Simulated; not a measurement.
# F6K2Mn2, PBE: a self-consistent calculation at fixed positions

Program: an electronic-structure code (development build), plane waves with its own PAW datasets. The cell is strained, with displaced atoms. It was generated, and needn't be a real material.

## Input

Lengths are in Å, energies in eV and positions fractional. Keys for the starting density, mixing and convergence are left out.

```yaml
crystal:
  lattice:
    - [8.370318, -0.071777, 0.046862]
    - [-0.035888, 4.134721, 0.026356]
    - [0.023431, 0.026356, 4.407947]
  atoms:
    - { symbol: F, position: [0.251144, 0.994802, 0.978491] }
    - { symbol: F, position: [0.756022, 0.978191, 0.017216] }
    - { symbol: F, position: [0.000702, 0.506423, 0.011929] }
    - { symbol: F, position: [0.500179, 0.503402, 0.010512] }
    - { symbol: F, position: [0.992987, 0.007847, 0.512628] }
    - { symbol: F, position: [0.4981, 0.004998, 0.497887] }
    - { symbol: K, position: [0.259023, 0.511274, 0.530726] }
    - { symbol: K, position: [0.741623, 0.475023, 0.527228] }
    - { symbol: Mn, position: [0.002506, 0.980366, 0.017953] }
    - { symbol: Mn, position: [0.507887, 0.995806, 0.028186] }
kpoints:
  mp_grid: { grid: [2, 4, 4], shift: [0.0, 0.5, 0.5] }
magnetization:
  spin_polarized: false
scf:
  occupations: { method: fermi_dirac }
  lower_state_search: "off"
hamiltonian:
  pseudopotentials: { kind: paw }
  xc: pbe
basis:
  ecutwfc: 420
```

## Result

- Free energy: -15726.4069 eV per cell, -1572.6407 eV per atom (its zero depends on the PAW datasets)
- Energy extrapolated to zero smearing: -15726.1612 eV per cell
- Valence electrons: 90
- k-points at the start of the run: 16
- Spin: not polarised

Electrons near each atom are the smooth valence density's integral over a sphere (radii in Å: F 0.96, K 1.40, Mn 1.40). The spheres may overlap, only waves up to 11 Å⁻¹ are summed, and the values aren't ionic charges.

| Atom | Electrons |
|---|---|
| F 1 | 6.68 |
| F 2 | 6.69 |
| F 3 | 6.69 |
| F 4 | 6.69 |
| F 5 | 6.66 |
| F 6 | 6.67 |
| K 7 | 7.81 |
| K 8 | 7.81 |
| Mn 9 | 14.31 |
| Mn 10 | 14.27 |

Long-wave Fourier components of the smooth valence density, as its integral over the cell times exp(-iG·r), in electrons:

| h k l | d, Å | Re | Im |
|---|---|---|---|
| 1 0 0 | 8.369 | -0.66 | 0.66 |
| 0 0 1 | 4.407 | 23.8 | -1.46 |
| 2 0 0 | 4.184 | 23.8 | -0.32 |
| 0 1 0 | 4.134 | 23.7 | 2.19 |
| 1 0 1 | 3.918 | 2.65 | 1.27 |
| 1 0 -1 | 3.882 | -0.72 | -0.96 |
| 1 -1 0 | 3.732 | -0.01 | -0.58 |
| 1 1 0 | 3.681 | 1.48 | 1.77 |
| 2 0 1 | 3.052 | 19.3 | -7.02 |
| 0 1 1 | 3.034 | 19.7 | 0.15 |
| 2 0 -1 | 3.018 | 19.7 | 3.84 |
| 0 1 -1 | 2.997 | 18.7 | 7.20 |
| 2 -1 0 | 2.967 | 19.5 | -1.17 |
| 2 1 0 | 2.916 | 19.0 | 0.70 |

This state isn't known to be the ground state.
